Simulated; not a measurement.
# Al2P2O8, r2SCAN: a self-consistent calculation at fixed positions

Program: an electronic-structure code (development build), plane waves with its own PAW datasets. The cell is strained, with displaced atoms. It was generated, and needn't be a real material.

## Input

Lengths are in Å, energies in eV and positions fractional. Keys for the starting density, mixing and convergence are left out.

```yaml
crystal:
  lattice:
    - [4.908565, 0.002385, -0.000957]
    - [-2.41798, 4.262322, 0.007482]
    - [-0.001563, 0.013197, 8.07723]
  atoms:
    - { symbol: Al, position: [0.350473, 0.632375, 0.059423] }
    - { symbol: Al, position: [0.662598, 0.37709, 0.562453] }
    - { symbol: P, position: [0.314904, 0.698084, 0.433511] }
    - { symbol: P, position: [0.675249, 0.300497, 0.940142] }
    - { symbol: O, position: [0.339765, 0.67054, 0.270673] }
    - { symbol: O, position: [0.675081, 0.337064, 0.762558] }
    - { symbol: O, position: [0.547128, 0.97323, 0.975362] }
    - { symbol: O, position: [0.460017, 0.011241, 0.46954] }
    - { symbol: O, position: [0.00782, 0.428222, 0.985085] }
    - { symbol: O, position: [0.99802, 0.560304, 0.491256] }
    - { symbol: O, position: [0.537145, 0.42857, 0.023745] }
    - { symbol: O, position: [0.452319, 0.557652, 0.532764] }
kpoints:
  mp_grid: { grid: [4, 4, 3], shift: [0.5, 0.0, 0.5] }
magnetization:
  spin_polarized: false
scf:
  occupations: { method: fermi_dirac }
  lower_state_search: "off"
hamiltonian:
  pseudopotentials: { kind: paw }
  xc: r2scan
basis:
  ecutwfc: 500
```

## Result

- Free energy: -7154.6833 eV per cell, -596.2236 eV per atom (its zero depends on the PAW datasets)
- Energy extrapolated to zero smearing: -7154.6833 eV per cell
- Valence electrons: 64
- k-points at the start of the run: 24
- Spin: not polarised

Electrons near each atom are the smooth valence density's integral over a sphere (radii in Å: Al 1.40, P 1.39, O 0.95). The spheres may overlap, only waves up to 11 Å⁻¹ are summed, and the values aren't ionic charges.

| Atom | Electrons |
|---|---|
| Al 1 | 5.93 |
| Al 2 | 6.05 |
| P 3 | 13.33 |
| P 4 | 12.61 |
| O 5 | 6.30 |
| O 6 | 6.20 |
| O 7 | 6.23 |
| O 8 | 6.26 |
| O 9 | 6.19 |
| O 10 | 6.27 |
| O 11 | 6.33 |
| O 12 | 6.21 |

Long-wave Fourier components of the smooth valence density, as the integral over the cell of the density times exp(-iG·r), in electrons:

| h k l | d, Å | Re | Im |
|---|---|---|---|
| 0 0 1 | 8.077 | -0.23 | 0.31 |
| 1 0 0 | 4.271 | -18.7 | -0.10 |
| 0 1 0 | 4.263 | -17.6 | -0.09 |
| 1 -1 0 | 4.237 | -20.8 | 1.21 |
| 0 0 2 | 4.039 | 24.8 | 5.78 |
| 1 0 1 | 3.777 | -11.0 | 8.92 |
| 0 1 1 | 3.776 | 10.8 | -11.5 |
| 1 0 -1 | 3.773 | 10.8 | 7.85 |
| 0 1 -1 | 3.765 | -9.90 | -9.69 |
| 1 -1 -1 | 3.756 | -7.84 | -0.36 |
| 1 -1 1 | 3.749 | 9.07 | 0.03 |
| 0 1 2 | 2.937 | -4.51 | 3.25 |
| 1 0 2 | 2.936 | -3.89 | -0.52 |
| 1 0 -2 | 2.932 | -4.51 | -0.29 |

This state isn't known to be the ground state.
